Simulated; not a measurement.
# Se8Hg2Ge2Ag4, revPBE: a self-consistent calculation at fixed positions

Program: an electronic-structure code (development build), plane waves with its own PAW datasets. The cell is a known structure type with other elements put in, at an estimated volume. It was generated, and needn't be a real material.

## Input

Lengths are in Å, energies in eV and positions fractional. Keys for the starting density, mixing and convergence are left out.

```yaml
crystal:
  lattice:
    - [8.34207, 0.0, 0.0]
    - [0.0, 7.236827, 0.0]
    - [0.0, 0.0, 6.891845]
  atoms:
    - { symbol: Se, position: [0.0, 0.637, 0.148] }
    - { symbol: Se, position: [0.5, 0.363, 0.648] }
    - { symbol: Hg, position: [0.0, 0.6398, 0.53] }
    - { symbol: Hg, position: [0.5, 0.3602, 0.03] }
    - { symbol: Se, position: [0.256, 0.178, 0.13] }
    - { symbol: Se, position: [0.244, 0.822, 0.63] }
    - { symbol: Se, position: [0.744, 0.178, 0.13] }
    - { symbol: Se, position: [0.756, 0.822, 0.63] }
    - { symbol: Ge, position: [0.0, 0.339, 0.03] }
    - { symbol: Ge, position: [0.5, 0.661, 0.53] }
    - { symbol: Ag, position: [0.2505, 0.1579, 0.502] }
    - { symbol: Ag, position: [0.2495, 0.8421, 0.002] }
    - { symbol: Ag, position: [0.7495, 0.1579, 0.502] }
    - { symbol: Ag, position: [0.7505, 0.8421, 0.002] }
    - { symbol: Se, position: [0.0, 0.32, 0.663] }
    - { symbol: Se, position: [0.5, 0.68, 0.163] }
kpoints:
  mp_grid: { grid: [2, 3, 3], shift: [0.0, 0.5, 0.5] }
magnetization:
  spin_polarized: false
scf:
  occupations: { method: fermi_dirac, width: 0.0868 }
  lower_state_search: "off"
hamiltonian:
  pseudopotentials: { kind: paw }
  xc: revpbe
basis:
  ecutwfc: 420
```

## Result

- Free energy: -110419.8574 eV per cell, -6901.2411 eV per atom (its zero depends on the PAW datasets)
- Energy extrapolated to zero smearing: -110419.8463 eV per cell
- Valence electrons: 272
- k-points at the start of the run: 8
- Spin: not polarised

Electrons near each atom are the smooth valence density's integral over a sphere (radii in Å: Se 1.40, Hg 1.40, Ge 1.40, Ag 1.40). The spheres may overlap, only waves up to 11 Å⁻¹ are summed, and the values aren't ionic charges.

| Atom | Electrons |
|---|---|
| Se 1 | 15.10 |
| Se 2 | 15.10 |
| Hg 3 | 18.77 |
| Hg 4 | 18.77 |
| Se 5 | 15.13 |
| Se 6 | 15.13 |
| Se 7 | 15.13 |
| Se 8 | 15.13 |
| Ge 9 | 12.90 |
| Ge 10 | 12.90 |
| Ag 11 | 18.10 |
| Ag 12 | 18.10 |
| Ag 13 | 18.10 |
| Ag 14 | 18.10 |
| Se 15 | 15.11 |
| Se 16 | 15.11 |

Long-wave Fourier components of the smooth valence density, as its integral over the cell times exp(-iG·r), in electrons:

| h k l | d, Å | Re | Im |
|---|---|---|---|
| 0 1 0 | 7.237 | -4.56 | 0.00 |
| 1 1 0 | 5.466 | 0.00 | 3.67 |
| 1 -1 0 | 5.466 | 0.00 | -3.67 |
| 1 0 1 | 5.313 | -8.63 | 4.84 |
| 1 0 -1 | 5.313 | -8.63 | -4.84 |
| 0 1 1 | 4.991 | -5.83 | 1.10 |
| 0 1 -1 | 4.991 | 5.83 | 1.10 |
| 1 1 1 | 4.283 | 2.94 | 3.25 |
| 1 1 -1 | 4.283 | 2.94 | -3.25 |
| 1 -1 1 | 4.283 | 2.94 | 3.25 |
| 1 -1 -1 | 4.283 | 2.94 | -3.25 |
| 2 0 0 | 4.171 | -7.90 | 0.00 |
| 0 2 0 | 3.618 | -86.1 | 0.00 |
| 2 1 0 | 3.614 | -108 | 0.00 |

This state isn't known to be the ground state.
